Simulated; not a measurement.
# YPd2Si, r2SCAN: a self-consistent calculation at fixed positions

Program: an electronic-structure code (development build), plane waves with its own PAW datasets. The cell is a crystal's, with a point defect. It was generated, and needn't be a real material.

## Input

Lengths are in Å, energies in eV and positions fractional. Keys for the starting density, mixing and convergence are left out.

```yaml
crystal:
  lattice:
    - [-0.020157, 4.254875, 0.038657]
    - [4.183116, -0.020157, -0.046542]
    - [2.137003, 2.071242, -4.945924]
  atoms:
    - { symbol: "Y", position: [0.006514, 0.992698, 0.006391] }
    - { symbol: Pd, position: [0.756288, 0.258646, 0.494905] }
    - { symbol: Pd, position: [0.247377, 0.749315, 0.509737] }
    - { symbol: Si, position: [0.619122, 0.626016, 0.755735] }
kpoints:
  mp_grid: { grid: [5, 5, 4], shift: [0.5, 0.0, 0.0] }
magnetization:
  spin_polarized: false
scf:
  occupations: { method: fermi_dirac }
  lower_state_search: "off"
hamiltonian:
  pseudopotentials: { kind: paw }
  xc: r2scan
basis:
  ecutwfc: 500
```

## Result

- Free energy: -18472.6168 eV per cell, -4618.1542 eV per atom (its zero depends on the PAW datasets)
- Energy extrapolated to zero smearing: -18472.5732 eV per cell
- Valence electrons: 51
- k-points at the start of the run: 51
- Spin: not polarised

Electrons near each atom are the smooth valence density's integral over a sphere (radii in Å: Y 1.40, Pd 1.40, Si 1.40). The spheres may overlap, only waves up to 11 Å⁻¹ are summed, and the values aren't ionic charges.

| Atom | Electrons |
|---|---|
| Y 1 | 8.65 |
| Pd 2 | 17.32 |
| Pd 3 | 17.32 |
| Si 4 | 3.46 |

Long-wave Fourier components of the smooth valence density, as the integral over the cell of the density times exp(-iG·r), in electrons:

| h k l | d, Å | Re | Im |
|---|---|---|---|
| 0 0 1 | 4.940 | -22.5 | 2.67 |
| 1 0 0 | 3.934 | 6.04 | 0.95 |
| 0 1 1 | 3.882 | 4.74 | -1.14 |
| 1 0 1 | 3.882 | 5.77 | -1.81 |
| 0 1 0 | 3.821 | 4.41 | 1.55 |
| 1 -1 0 | 2.996 | -17.1 | -0.71 |
| 1 1 1 | 2.969 | -16.9 | 1.00 |
| 1 0 -1 | 2.628 | 3.24 | 0.42 |
| 0 1 2 | 2.616 | 6.08 | -0.66 |
| 1 -1 -1 | 2.595 | 24.8 | -0.11 |
| 1 0 2 | 2.582 | 3.31 | -0.83 |
| 0 1 -1 | 2.560 | 6.14 | 0.70 |
| 1 1 2 | 2.548 | 24.2 | -1.22 |
| 1 1 0 | 2.541 | 24.2 | -1.11 |

This state isn't known to be the ground state.
